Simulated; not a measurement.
# Rh4Er2, PBE: a self-consistent calculation at fixed positions

Program: an electronic-structure code (development build), plane waves with its own PAW datasets. The cell matches entry 1524817 of the Crystallography Open Database, at 1.026 times its volume per atom.

## Input

Lengths are in Å, energies in eV and positions fractional. Keys for the starting density, mixing and convergence are left out.

```yaml
crystal:
  lattice:
    - [0.0, 3.74048095, 3.74048095]
    - [3.74048095, 0.0, 3.74048095]
    - [3.74048095, 3.74048095, 0.0]
  atoms:
    - { symbol: Rh, position: [0.625, 0.625, 0.625] }
    - { symbol: Rh, position: [0.125, 0.625, 0.625] }
    - { symbol: Rh, position: [0.625, 0.625, 0.125] }
    - { symbol: Rh, position: [0.625, 0.125, 0.625] }
    - { symbol: Er, position: [0.0, 0.0, 0.0] }
    - { symbol: Er, position: [0.25, 0.25, 0.25] }
kpoints:
  mp_grid: { grid: [4, 4, 4], shift: [0.0, 0.0, 0.0] }
magnetization:
  spin_polarized: true
scf:
  occupations: { method: fermi_dirac, width: 0.0891 }
hamiltonian:
  pseudopotentials: { kind: paw }
  xc: pbe
basis:
  ecutwfc: 420
```

## Result

- Free energy: -49789.8760 eV per cell, -8298.3127 eV per atom (its zero depends on the PAW datasets)
- Energy extrapolated to zero smearing: -49789.7285 eV per cell
- Valence electrons: 112
- k-points at the start of the run: 36 (the crystal's symmetry wasn't imposed)
- Spin: collinear
- Total spin moment of the cell: about 5.5 μB

Electrons near each atom are the smooth valence density's integral over a sphere (radii in Å: Rh 1.40, Er 1.40). The spheres may overlap, only waves up to 11 Å⁻¹ are summed, and the values aren't ionic charges. The spin moments are the program's own, from other spheres that don't overlap.

| Atom | Electrons | Spin moment, μB |
|---|---|---|
| Rh 1 | 16.42 | 0.04 |
| Rh 2 | 16.42 | 0.04 |
| Rh 3 | 16.42 | 0.04 |
| Rh 4 | 16.42 | 0.04 |
| Er 5 | 20.02 | 2.66 |
| Er 6 | 20.02 | 2.66 |

Long-wave Fourier components of the smooth valence density, as its integral over the cell times exp(-iG·r), in electrons:

| h k l | d, Å | Re | Im |
|---|---|---|---|
| 0 0 1 | 4.319 | -1.57 | 1.57 |
| 0 1 0 | 4.319 | -1.57 | 1.57 |
| 1 0 0 | 4.319 | -1.57 | 1.57 |
| 1 1 1 | 4.319 | -1.57 | -1.57 |
| 1 2 1 | 2.645 | 26.3 | 0.00 |
| 2 1 1 | 2.645 | 26.3 | 0.00 |
| 0 1 -1 | 2.645 | 26.3 | 0.00 |
| 1 0 -1 | 2.645 | 26.3 | 0.00 |
| 1 1 2 | 2.645 | 26.3 | 0.00 |
| 1 -1 0 | 2.645 | 26.3 | 0.00 |
| 0 1 2 | 2.256 | 22.7 | 22.7 |
| 0 2 1 | 2.256 | 22.7 | 22.7 |
| 1 0 2 | 2.256 | 22.7 | 22.7 |
| 1 1 -1 | 2.256 | 22.7 | -22.7 |

This state isn't known to be the ground state. An open f shell has many self-consistent states, and a run often ends in a higher one.
